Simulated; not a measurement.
# Ru4Si4Ce2, r2SCAN: a self-consistent calculation at fixed positions

Program: an electronic-structure code (development build), plane waves with its own PAW datasets. The cell is a crystal's, with a point defect. It was generated, and needn't be a real material.

## Input

Lengths are in Å, energies in eV and positions fractional. Keys for the starting density, mixing and convergence are left out.

```yaml
crystal:
  lattice:
    - [-2.04063, 6.219447, 4.842781]
    - [4.166838, 0.00563, 0.029351]
    - [2.051889, 2.068656, -4.83221]
  atoms:
    - { symbol: Ru, position: [0.333741, 0.202629, 0.871744] }
    - { symbol: Ru, position: [0.878256, 0.266144, 0.44943] }
    - { symbol: Ru, position: [0.116012, 0.700838, 0.654138] }
    - { symbol: Si, position: [0.632862, 0.69997, 0.097639] }
    - { symbol: Si, position: [0.184142, 0.426716, 0.474568] }
    - { symbol: Ru, position: [0.68808, 0.231088, 0.978762] }
    - { symbol: Si, position: [0.333444, 0.630939, 0.078005] }
    - { symbol: Si, position: [0.829758, 0.671382, 0.557297] }
    - { symbol: Ce, position: [0.022805, 0.06813, 0.964689] }
    - { symbol: Ce, position: [0.529677, 0.00142, 0.487455] }
kpoints:
  mp_grid: { grid: [3, 5, 4], shift: [0.0, 0.0, 0.5] }
magnetization:
  spin_polarized: false
scf:
  occupations: { method: fermi_dirac }
  lower_state_search: standard
hamiltonian:
  pseudopotentials: { kind: paw }
  xc: r2scan
basis:
  ecutwfc: 500
```

## Result

- Free energy: -39300.4530 eV per cell, -3930.0453 eV per atom (its zero depends on the PAW datasets)
- Energy extrapolated to zero smearing: -39300.2885 eV per cell
- Valence electrons: 104
- k-points at the start of the run: 30
- Spin: not polarised

Electrons near each atom are the smooth valence density's integral over a sphere (radii in Å: Ru 1.40, Si 1.40, Ce 1.40). The spheres may overlap, only waves up to 11 Å⁻¹ are summed, and the values aren't ionic charges.

| Atom | Electrons |
|---|---|
| Ru 1 | 15.74 |
| Ru 2 | 15.84 |
| Ru 3 | 15.96 |
| Si 4 | 4.22 |
| Si 5 | 4.55 |
| Ru 6 | 15.54 |
| Si 7 | 3.97 |
| Si 8 | 4.42 |
| Ce 9 | 9.59 |
| Ce 10 | 9.37 |

Long-wave Fourier components of the smooth valence density, as its integral over the cell times exp(-iG·r), in electrons:

| h k l | d, Å | Re | Im |
|---|---|---|---|
| 1 0 0 | 7.628 | 7.76 | 1.19 |
| 0 0 1 | 5.092 | 1.48 | 17.3 |
| 1 0 -1 | 4.849 | -28.9 | -6.28 |
| 0 1 0 | 3.848 | 8.08 | -22.2 |
| 2 0 0 | 3.814 | -3.58 | -2.24 |
| 1 -1 -1 | 3.809 | 5.05 | -10.5 |
| 1 0 1 | 3.807 | 1.92 | 1.26 |
| 1 -1 0 | 3.660 | -19.8 | -4.21 |
| 0 1 1 | 3.650 | 5.37 | -13.1 |
| 2 0 -1 | 3.517 | -17.6 | -2.01 |
| 1 1 0 | 3.248 | 7.08 | 6.99 |
| 2 -1 -1 | 3.208 | 12.0 | 2.33 |
| 1 1 1 | 2.942 | -7.37 | 0.33 |
| 2 -1 0 | 2.934 | -12.0 | -8.66 |

This state isn't known to be the ground state.
